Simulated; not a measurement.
# Hg2Cr4O8, PBE: a self-consistent calculation at fixed positions

Program: an electronic-structure code (development build), plane waves with its own PAW datasets. The cell is strained, with displaced atoms. It was generated, and needn't be a real material.

## Input

Lengths are in Å, energies in eV and positions fractional. Keys for the starting density, mixing and convergence are left out.

```yaml
crystal:
  lattice:
    - [-0.08892, 4.382706, 4.464705]
    - [4.241731, 0.105538, 4.270247]
    - [4.312696, 4.259213, 0.034573]
  atoms:
    - { symbol: Hg, position: [0.329592, 0.374703, 0.381605] }
    - { symbol: Hg, position: [0.631889, 0.611928, 0.611129] }
    - { symbol: Cr, position: [0.00111, 0.003974, 0.010311] }
    - { symbol: Cr, position: [0.518416, 0.996948, 0.989044] }
    - { symbol: Cr, position: [0.016664, 0.001275, 0.488694] }
    - { symbol: Cr, position: [0.967541, 0.526941, 0.008065] }
    - { symbol: O, position: [0.220006, 0.220981, 0.261618] }
    - { symbol: O, position: [0.205417, 0.766984, 0.803072] }
    - { symbol: O, position: [0.236823, 0.252989, 0.757948] }
    - { symbol: O, position: [0.727754, 0.17868, 0.818453] }
    - { symbol: O, position: [0.845618, 0.227999, 0.165297] }
    - { symbol: O, position: [0.679844, 0.795596, 0.809845] }
    - { symbol: O, position: [0.289384, 0.727215, 0.226145] }
    - { symbol: O, position: [0.759224, 0.809673, 0.172152] }
kpoints:
  mp_grid: { grid: [4, 4, 4], shift: [0.5, 0.0, 0.5] }
magnetization:
  spin_polarized: false
scf:
  occupations: { method: fermi_dirac, width: 0.0172 }
  lower_state_search: "off"
hamiltonian:
  pseudopotentials: { kind: paw }
  xc: pbe
basis:
  ecutwfc: 420
```

## Result

- Free energy: -45665.6363 eV per cell, -3261.8312 eV per atom (its zero depends on the PAW datasets)
- Energy extrapolated to zero smearing: -45665.6263 eV per cell
- Valence electrons: 144
- k-points at the start of the run: 32
- Spin: not polarised

Electrons near each atom are the smooth valence density's integral over a sphere (radii in Å: Hg 1.40, Cr 1.40, O 0.95). The spheres may overlap, only waves up to 11 Å⁻¹ are summed, and the values aren't ionic charges.

| Atom | Electrons |
|---|---|
| Hg 1 | 19.73 |
| Hg 2 | 18.69 |
| Cr 3 | 14.79 |
| Cr 4 | 15.33 |
| Cr 5 | 13.51 |
| Cr 6 | 13.79 |
| O 7 | 5.79 |
| O 8 | 5.66 |
| O 9 | 5.74 |
| O 10 | 5.78 |
| O 11 | 5.82 |
| O 12 | 5.78 |
| O 13 | 5.83 |
| O 14 | 5.78 |

Long-wave Fourier components of the smooth valence density, as its integral over the cell times exp(-iG·r), in electrons:

| h k l | d, Å | Re | Im |
|---|---|---|---|
| 1 0 0 | 5.135 | 6.17 | -1.02 |
| 1 1 1 | 4.998 | -1.64 | 4.17 |
| 0 0 1 | 4.943 | 10.6 | -1.59 |
| 0 1 0 | 4.837 | 6.63 | 0.85 |
| 1 1 0 | 4.343 | -4.40 | -1.54 |
| 0 1 1 | 4.319 | 5.91 | 5.37 |
| 1 0 1 | 4.264 | -3.32 | 4.08 |
| 2 1 1 | 3.127 | -24.9 | -9.75 |
| 1 0 -1 | 3.120 | 26.4 | 17.3 |
| 1 -1 0 | 3.038 | 25.9 | 8.24 |
| 1 1 2 | 3.030 | -24.6 | -5.72 |
| 1 2 1 | 3.008 | -26.1 | -3.05 |
| 0 1 -1 | 2.965 | 27.2 | 2.90 |
| 2 1 0 | 2.681 | 34.8 | -2.51 |

This state isn't known to be the ground state.
